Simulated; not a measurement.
# Si18C17, r2SCAN: a self-consistent calculation at fixed positions

Program: an electronic-structure code (development build), plane waves with its own PAW datasets. The cell is a crystal's, with a point defect. It was generated, and needn't be a real material.

## Input

Lengths are in Å, energies in eV and positions fractional. Keys for the starting density, mixing and convergence are left out.

```yaml
crystal:
  lattice:
    - [9.29045427, 0.0, 0.0]
    - [-4.64522713, 8.04576941, 0.0]
    - [0.0, 0.0, 5.00136121]
  atoms:
    - { symbol: Si, position: [0.111111111, 0.888888889, 0.0] }
    - { symbol: Si, position: [0.111111111, 0.222222222, 0.0] }
    - { symbol: Si, position: [0.110622583, 0.555311291, 0.999733996], spin: 0.25 }
    - { symbol: Si, position: [0.444444444, 0.888888889, 0.0] }
    - { symbol: Si, position: [0.444444444, 0.222222222, 0.0] }
    - { symbol: Si, position: [0.444444444, 0.555555556, 0.0] }
    - { symbol: Si, position: [0.777777778, 0.888888889, 0.0] }
    - { symbol: Si, position: [0.778022042, 0.222710751, 0.999733996], spin: 0.25 }
    - { symbol: Si, position: [0.778022042, 0.555311291, 0.999733996], spin: 0.25 }
    - { symbol: Si, position: [0.222222222, 0.777777778, 0.5] }
    - { symbol: Si, position: [0.222222222, 0.111111111, 0.5] }
    - { symbol: Si, position: [0.222222222, 0.444444444, 0.5] }
    - { symbol: Si, position: [0.555555556, 0.777777778, 0.5] }
    - { symbol: Si, position: [0.555555556, 0.111111111, 0.5] }
    - { symbol: Si, position: [0.555555556, 0.444444444, 0.5] }
    - { symbol: Si, position: [0.888888889, 0.777777778, 0.5] }
    - { symbol: Si, position: [0.888888889, 0.111111111, 0.5] }
    - { symbol: Si, position: [0.888888889, 0.444444444, 0.5008297], spin: 0.25 }
    - { symbol: C, position: [0.111111111, 0.888888889, 0.379] }
    - { symbol: C, position: [0.111111111, 0.222222222, 0.379] }
    - { symbol: C, position: [0.111111111, 0.555555556, 0.379] }
    - { symbol: C, position: [0.444444444, 0.888888889, 0.379] }
    - { symbol: C, position: [0.444444444, 0.222222222, 0.379] }
    - { symbol: C, position: [0.444444444, 0.555555556, 0.379] }
    - { symbol: C, position: [0.777777778, 0.888888889, 0.379] }
    - { symbol: C, position: [0.777777778, 0.222222222, 0.379] }
    - { symbol: C, position: [0.777777778, 0.555555556, 0.379] }
    - { symbol: C, position: [0.222222222, 0.777777778, 0.879] }
    - { symbol: C, position: [0.222222222, 0.111111111, 0.879] }
    - { symbol: C, position: [0.222222222, 0.444444444, 0.879] }
    - { symbol: C, position: [0.555555556, 0.777777778, 0.879] }
    - { symbol: C, position: [0.555555556, 0.111111111, 0.879] }
    - { symbol: C, position: [0.555555556, 0.444444444, 0.879] }
    - { symbol: C, position: [0.888888889, 0.777777778, 0.879] }
    - { symbol: C, position: [0.888888889, 0.111111111, 0.879] }
kpoints:
  mp_grid: { grid: [3, 3, 4], shift: [0.0, 0.0, 0.5] }
magnetization:
  spin_polarized: true
scf:
  occupations: { method: fermi_dirac }
hamiltonian:
  pseudopotentials: { kind: paw }
  xc: r2scan
basis:
  ecutwfc: 500
total_charge: 3
```

## Result

- Free energy: -15817.1047 eV per cell, -451.9173 eV per atom (its zero depends on the PAW datasets)
- Energy extrapolated to zero smearing: -15817.0255 eV per cell
- Valence electrons: 137
- k-points at the start of the run: 8
- Spin: collinear, with every site's spin moment under 0.01 μB

Electrons near each atom are the smooth valence density's integral over a sphere (radii in Å: Si 1.40, C 1.06). The spheres may overlap, only waves up to 11 Å⁻¹ are summed, and the values aren't ionic charges.

| Atom | Electrons |
|---|---|
| Si 1 | 4.42 |
| Si 2 | 4.42 |
| Si 3 | 3.93 |
| Si 4 | 4.39 |
| Si 5 | 4.42 |
| Si 6 | 4.39 |
| Si 7 | 4.39 |
| Si 8 | 3.93 |
| Si 9 | 3.93 |
| Si 10 | 4.42 |
| Si 11 | 4.41 |
| Si 12 | 4.42 |
| Si 13 | 4.42 |
| Si 14 | 4.42 |
| Si 15 | 4.42 |
| Si 16 | 4.42 |
| Si 17 | 4.42 |
| Si 18 | 3.95 |
| C 19 | 4.23 |
| C 20 | 4.23 |
| C 21 | 4.20 |
| C 22 | 4.23 |
| C 23 | 4.23 |
| C 24 | 4.23 |
| C 25 | 4.23 |
| C 26 | 4.20 |
| C 27 | 4.20 |
| C 28 | 4.21 |
| C 29 | 4.23 |
| C 30 | 4.21 |
| C 31 | 4.23 |
| C 32 | 4.21 |
| C 33 | 4.21 |
| C 34 | 4.21 |
| C 35 | 4.21 |

Long-wave Fourier components of the smooth valence density, as its integral over the cell times exp(-iG·r), in electrons:

| h k l | d, Å | Re | Im |
|---|---|---|---|
| 0 1 0 | 8.046 | 3.68 | 1.32 |
| 1 0 0 | 8.046 | -2.98 | -2.53 |
| 1 -1 0 | 8.046 | 3.68 | 1.32 |
| 0 0 1 | 5.001 | -2.64 | -2.44 |
| 1 1 0 | 4.645 | 1.68 | 2.90 |
| 2 -1 0 | 4.645 | 1.68 | 2.90 |
| 1 -2 0 | 4.645 | -3.35 | 0.00 |
| 0 1 1 | 4.248 | 1.44 | 2.86 |
| 0 1 -1 | 4.248 | 2.96 | -1.28 |
| 1 0 1 | 4.248 | -0.37 | -3.21 |
| 1 0 -1 | 4.248 | -3.20 | 0.18 |
| 1 -1 1 | 4.248 | 1.44 | 2.86 |
| 1 -1 -1 | 4.248 | 2.96 | -1.28 |
| 0 2 0 | 4.023 | -2.58 | -1.95 |

This state isn't known to be the ground state.
